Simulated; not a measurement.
# Se2In2P8Pb8, r2SCAN: a self-consistent calculation at fixed positions

Program: an electronic-structure code (development build), plane waves with its own PAW datasets. The cell is a stack of two films. It was generated, and needn't be a real material.

## Input

Lengths are in Å, energies in eV and positions fractional. Keys for the starting density, mixing and convergence are left out.

```yaml
crystal:
  lattice:
    - [6.542308, -0.034073, -0.098344]
    - [-0.031769, 6.106405, -0.041864]
    - [-0.184955, -0.084443, 11.838313]
  atoms:
    - { symbol: Se, position: [0.040289, 0.284353, 0.097526] }
    - { symbol: Se, position: [0.374977, 0.773862, 0.092893] }
    - { symbol: In, position: [0.695904, 0.029785, 0.091627] }
    - { symbol: In, position: [0.699796, 0.527434, 0.089888] }
    - { symbol: P, position: [0.732262, 0.455911, 0.810503] }
    - { symbol: P, position: [0.551318, 0.136042, 0.434916] }
    - { symbol: P, position: [0.243195, 0.658676, 0.380295] }
    - { symbol: P, position: [0.0601, 0.969, 0.759557] }
    - { symbol: Pb, position: [0.808015, 0.227086, 0.61831] }
    - { symbol: Pb, position: [0.500855, 0.379332, 0.23716] }
    - { symbol: Pb, position: [0.3026, 0.889335, 0.572015] }
    - { symbol: Pb, position: [0.002474, 0.735387, 0.942071] }
    - { symbol: P, position: [0.825168, 0.713003, 0.703833] }
    - { symbol: P, position: [0.472733, 0.880127, 0.327258] }
    - { symbol: P, position: [0.321842, 0.39271, 0.480675] }
    - { symbol: P, position: [0.970937, 0.22198, 0.856015] }
    - { symbol: Pb, position: [0.526976, 0.953224, 0.842458] }
    - { symbol: Pb, position: [0.753397, 0.648705, 0.469453] }
    - { symbol: Pb, position: [0.03633, 0.131859, 0.342485] }
    - { symbol: Pb, position: [0.256465, 0.440309, 0.711879] }
kpoints:
  mp_grid: { grid: [3, 3, 2], shift: [0.5, 0.5, 0.0] }
magnetization:
  spin_polarized: false
scf:
  occupations: { method: methfessel_paxton, width: 0.0939 }
  lower_state_search: "off"
hamiltonian:
  pseudopotentials: { kind: paw }
  xc: r2scan
basis:
  ecutwfc: 500
```

## Result

- Free energy: -123611.3985 eV per cell, -6180.5699 eV per atom (its zero depends on the PAW datasets)
- Energy extrapolated to zero smearing: -123611.3976 eV per cell
- Valence electrons: 210
- k-points at the start of the run: 10
- Spin: not polarised

Electrons near each atom are the smooth valence density's integral over a sphere (radii in Å: Se 1.40, In 1.40, P 1.39, Pb 1.40). The spheres may overlap, only waves up to 11 Å⁻¹ are summed, and the values aren't ionic charges.

| Atom | Electrons |
|---|---|
| Se 1 | 14.97 |
| Se 2 | 15.07 |
| In 3 | 11.50 |
| In 4 | 11.71 |
| P 5 | 4.85 |
| P 6 | 4.95 |
| P 7 | 4.95 |
| P 8 | 5.04 |
| Pb 9 | 12.08 |
| Pb 10 | 12.22 |
| Pb 11 | 12.07 |
| Pb 12 | 12.06 |
| P 13 | 4.81 |
| P 14 | 4.96 |
| P 15 | 4.86 |
| P 16 | 4.96 |
| Pb 17 | 11.92 |
| Pb 18 | 11.98 |
| Pb 19 | 11.90 |
| Pb 20 | 11.99 |

Long-wave Fourier components of the smooth valence density, as its integral over the cell times exp(-iG·r), in electrons:

| h k l | d, Å | Re | Im |
|---|---|---|---|
| 0 0 1 | 11.833 | 11.2 | -6.86 |
| 1 0 0 | 6.540 | -3.74 | 6.19 |
| 0 1 0 | 6.106 | 1.43 | -0.35 |
| 0 0 2 | 5.917 | 9.97 | -25.8 |
| 1 0 -1 | 5.800 | 1.35 | -3.52 |
| 1 0 1 | 5.651 | 4.74 | 18.8 |
| 0 1 -1 | 5.458 | 8.71 | 2.68 |
| 0 1 1 | 5.395 | -9.09 | 13.3 |
| 1 -1 0 | 4.487 | -11.2 | 16.2 |
| 1 0 -2 | 4.456 | 6.69 | 3.57 |
| 1 1 0 | 4.439 | 6.30 | -23.8 |
| 1 0 2 | 4.322 | 9.88 | 17.8 |
| 0 1 -2 | 4.279 | 15.1 | 13.1 |
| 0 1 2 | 4.219 | -5.83 | 35.0 |

This state isn't known to be the ground state.
